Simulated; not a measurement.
# Ir2O6Ca2, r2SCAN: a self-consistent calculation at fixed positions

Program: an electronic-structure code (development build), plane waves with its own PAW datasets. The cell is a known structure type with other elements put in, at an estimated volume. It was generated, and needn't be a real material.

## Input

Lengths are in Å, energies in eV and positions fractional. Keys for the starting density, mixing and convergence are left out.

```yaml
crystal:
  lattice:
    - [4.00095784, 0.0, 0.0]
    - [0.0, 4.00095784, 0.0]
    - [0.0, 0.0, 8.00191568]
  atoms:
    - { symbol: Ir, position: [0.0, 0.0, 0.0], spin: 5.0 }
    - { symbol: Ir, position: [0.0, 0.0, 0.5], spin: 5.0 }
    - { symbol: O, position: [0.5, 0.0, 0.0] }
    - { symbol: O, position: [0.5, 0.0, 0.5] }
    - { symbol: O, position: [0.0, 0.5, 0.0] }
    - { symbol: O, position: [0.0, 0.5, 0.5] }
    - { symbol: O, position: [0.0, 0.0, 0.25] }
    - { symbol: O, position: [0.0, 0.0, 0.75] }
    - { symbol: Ca, position: [0.5, 0.5, 0.25] }
    - { symbol: Ca, position: [0.5, 0.5, 0.75] }
kpoints:
  mp_grid: { grid: [5, 5, 3], shift: [0.5, 0.5, 0.0] }
magnetization:
  spin_polarized: true
scf:
  occupations: { method: fermi_dirac, width: 0.0436 }
hamiltonian:
  pseudopotentials: { kind: paw }
  xc: r2scan
basis:
  ecutwfc: 500
```

## Result

- Free energy: -30952.3786 eV per cell, -3095.2379 eV per atom (its zero depends on the PAW datasets)
- Energy extrapolated to zero smearing: -30952.3595 eV per cell
- Valence electrons: 90
- k-points at the start of the run: 12
- Spin: collinear
- Total spin moment of the cell: about 2.0 μB

Electrons near each atom are the smooth valence density's integral over a sphere (radii in Å: Ir 1.40, O 0.95, Ca 1.40). The spheres may overlap, only waves up to 11 Å⁻¹ are summed, and the values aren't ionic charges. The spin moments are the program's own, from other spheres that don't overlap.

| Atom | Electrons | Spin moment, μB |
|---|---|---|
| Ir 1 | 16.39 | 0.46 |
| Ir 2 | 16.39 | 0.46 |
| O 3 | 5.73 | 0.11 |
| O 4 | 5.73 | 0.11 |
| O 5 | 5.73 | 0.11 |
| O 6 | 5.73 | 0.11 |
| O 7 | 5.74 | 0.10 |
| O 8 | 5.74 | 0.10 |
| Ca 9 | 8.25 | 0.00 |
| Ca 10 | 8.25 | 0.00 |

Long-wave Fourier components of the smooth valence density, as its integral over the cell times exp(-iG·r), in electrons:

| h k l | d, Å | Re | Im |
|---|---|---|---|
| 0 0 2 | 4.001 | 21.0 | 0.00 |
| 0 1 0 | 4.001 | 21.0 | 0.00 |
| 1 0 0 | 4.001 | 21.0 | 0.00 |
| 0 1 2 | 2.829 | 20.3 | 0.00 |
| 0 1 -2 | 2.829 | 20.3 | 0.00 |
| 1 0 2 | 2.829 | 20.3 | 0.00 |
| 1 0 -2 | 2.829 | 20.3 | 0.00 |
| 1 1 0 | 2.829 | 20.3 | 0.00 |
| 1 -1 0 | 2.829 | 20.3 | 0.00 |
| 1 1 2 | 2.310 | -15.8 | 0.00 |
| 1 1 -2 | 2.310 | -15.8 | 0.00 |
| 1 -1 2 | 2.310 | -15.8 | 0.00 |
| 1 -1 -2 | 2.310 | -15.8 | 0.00 |
| 0 0 4 | 2.001 | 36.5 | 0.00 |

This state isn't known to be the ground state.
